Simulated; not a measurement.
# TiB2, PBE: a self-consistent calculation at fixed positions

Program: an electronic-structure code (development build), plane waves with its own PAW datasets. The cell is strained, with displaced atoms. It was generated, and needn't be a real material.

## Input

Lengths are in Å, energies in eV and positions fractional. Keys for the starting density, mixing and convergence are left out.

```yaml
crystal:
  lattice:
    - [1.5488, 2.66382, -0.056129]
    - [-1.455708, 2.610074, 0.041451]
    - [-0.104234, -0.009052, 3.35185]
  atoms:
    - { symbol: Ti, position: [0.000372, 0.994348, 0.013595] }
    - { symbol: B, position: [0.352003, 0.306967, 0.541019] }
    - { symbol: B, position: [0.646805, 0.724895, 0.498534] }
kpoints:
  mp_grid: { grid: [7, 7, 5], shift: [0.5, 0.0, 0.0] }
magnetization:
  spin_polarized: false
scf:
  occupations: { method: fermi_dirac }
  lower_state_search: "off"
hamiltonian:
  pseudopotentials: { kind: paw }
  xc: pbe
basis:
  ecutwfc: 420
```

## Result

- Free energy: -2813.9303 eV per cell, -937.9768 eV per atom (its zero depends on the PAW datasets)
- Energy extrapolated to zero smearing: -2813.9242 eV per cell
- Valence electrons: 18
- k-points at the start of the run: 123
- Spin: not polarised

Electrons near each atom are the smooth valence density's integral over a sphere (radii in Å: Ti 1.40, B 1.15). The spheres may overlap, only waves up to 11 Å⁻¹ are summed, and the values aren't ionic charges.

| Atom | Electrons |
|---|---|
| Ti 1 | 11.33 |
| B 2 | 3.48 |
| B 3 | 3.47 |

Long-wave Fourier components of the smooth valence density, as its integral over the cell times exp(-iG·r), in electrons:

| h k l | d, Å | Re | Im |
|---|---|---|---|
| 0 0 1 | 3.347 | 4.68 | -0.27 |
| 1 0 0 | 2.647 | 5.09 | -0.02 |
| 1 1 0 | 2.636 | 5.03 | 0.37 |
| 0 1 0 | 2.568 | 5.83 | 0.28 |
| 1 0 -1 | 2.137 | 5.93 | 0.53 |
| 0 1 1 | 2.091 | 5.47 | -0.35 |
| 1 1 -1 | 2.074 | 5.94 | 0.62 |
| 1 1 1 | 2.067 | 5.62 | -0.41 |
| 1 0 1 | 2.020 | 5.63 | -0.52 |
| 0 1 -1 | 1.988 | 4.70 | 0.57 |
| 0 0 2 | 1.673 | 4.05 | -0.74 |
| 2 1 0 | 1.540 | 3.34 | 0.07 |
| 1 -1 0 | 1.499 | 2.96 | -0.11 |
| 1 2 0 | 1.493 | 2.93 | 0.20 |

This state isn't known to be the ground state.
